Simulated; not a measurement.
# SnB2O6S, r2SCAN: a self-consistent calculation at fixed positions

Program: an electronic-structure code (development build), plane waves with its own PAW datasets. The cell is a known structure type with other elements put in, at an estimated volume. It was generated, and needn't be a real material.

## Input

Lengths are in Å, energies in eV and positions fractional. Keys for the starting density, mixing and convergence are left out.

```yaml
crystal:
  lattice:
    - [2.38541, 4.131649, 0.0]
    - [-2.38541, 4.131649, 0.0]
    - [-2.38541, 1.377213, 5.044145]
  atoms:
    - { symbol: Sn, position: [0.5, 0.0, 0.5] }
    - { symbol: B, position: [0.27, 0.46, 0.81] }
    - { symbol: B, position: [0.73, 0.54, 0.19] }
    - { symbol: O, position: [0.524, 0.243, 0.735] }
    - { symbol: O, position: [0.233, 0.789, 0.735] }
    - { symbol: O, position: [0.978, 0.498, 0.735] }
    - { symbol: O, position: [0.476, 0.757, 0.265] }
    - { symbol: O, position: [0.767, 0.211, 0.265] }
    - { symbol: O, position: [0.022, 0.502, 0.265] }
    - { symbol: S, position: [0.0, 0.0, 0.0] }
kpoints:
  mp_grid: { grid: [5, 5, 4], shift: [0.0, 0.5, 0.0] }
magnetization:
  spin_polarized: false
scf:
  occupations: { method: fermi_dirac, width: 0.1165 }
  lower_state_search: "off"
hamiltonian:
  pseudopotentials: { kind: paw }
  xc: r2scan
basis:
  ecutwfc: 500
```

## Result

- Free energy: -10664.4720 eV per cell, -1066.4472 eV per atom (its zero depends on the PAW datasets)
- Energy extrapolated to zero smearing: -10664.3704 eV per cell
- Valence electrons: 62
- k-points at the start of the run: 51
- Spin: not polarised

Electrons near each atom are the smooth valence density's integral over a sphere (radii in Å: Sn 1.40, B 1.15, O 0.95, S 1.32). The spheres may overlap, only waves up to 11 Å⁻¹ are summed, and the values aren't ionic charges.

| Atom | Electrons |
|---|---|
| Sn 1 | 12.29 |
| B 2 | 5.54 |
| B 3 | 5.54 |
| O 4 | 5.88 |
| O 5 | 5.88 |
| O 6 | 5.88 |
| O 7 | 5.88 |
| O 8 | 5.88 |
| O 9 | 5.88 |
| S 10 | 4.99 |

Long-wave Fourier components of the smooth valence density, as its integral over the cell times exp(-iG·r), in electrons:

| h k l | d, Å | Re | Im |
|---|---|---|---|
| 0 0 1 | 5.044 | -8.34 | 0.00 |
| 1 0 0 | 3.986 | -5.50 | 0.00 |
| 0 1 1 | 3.986 | -5.50 | 0.00 |
| 1 1 0 | 3.986 | -5.50 | 0.00 |
| 1 0 -1 | 3.626 | 2.39 | 0.00 |
| 0 1 0 | 3.626 | 2.39 | 0.00 |
| 1 1 1 | 3.626 | 2.40 | 0.00 |
| 1 0 1 | 2.790 | 17.5 | 0.00 |
| 0 1 2 | 2.790 | 17.5 | 0.00 |
| 1 1 -1 | 2.790 | 17.5 | 0.00 |
| 0 0 2 | 2.522 | -16.0 | 0.00 |
| 0 1 -1 | 2.442 | -5.67 | 0.00 |
| 1 0 -2 | 2.442 | -5.67 | 0.00 |
| 1 1 2 | 2.442 | -5.67 | 0.00 |

This state isn't known to be the ground state.
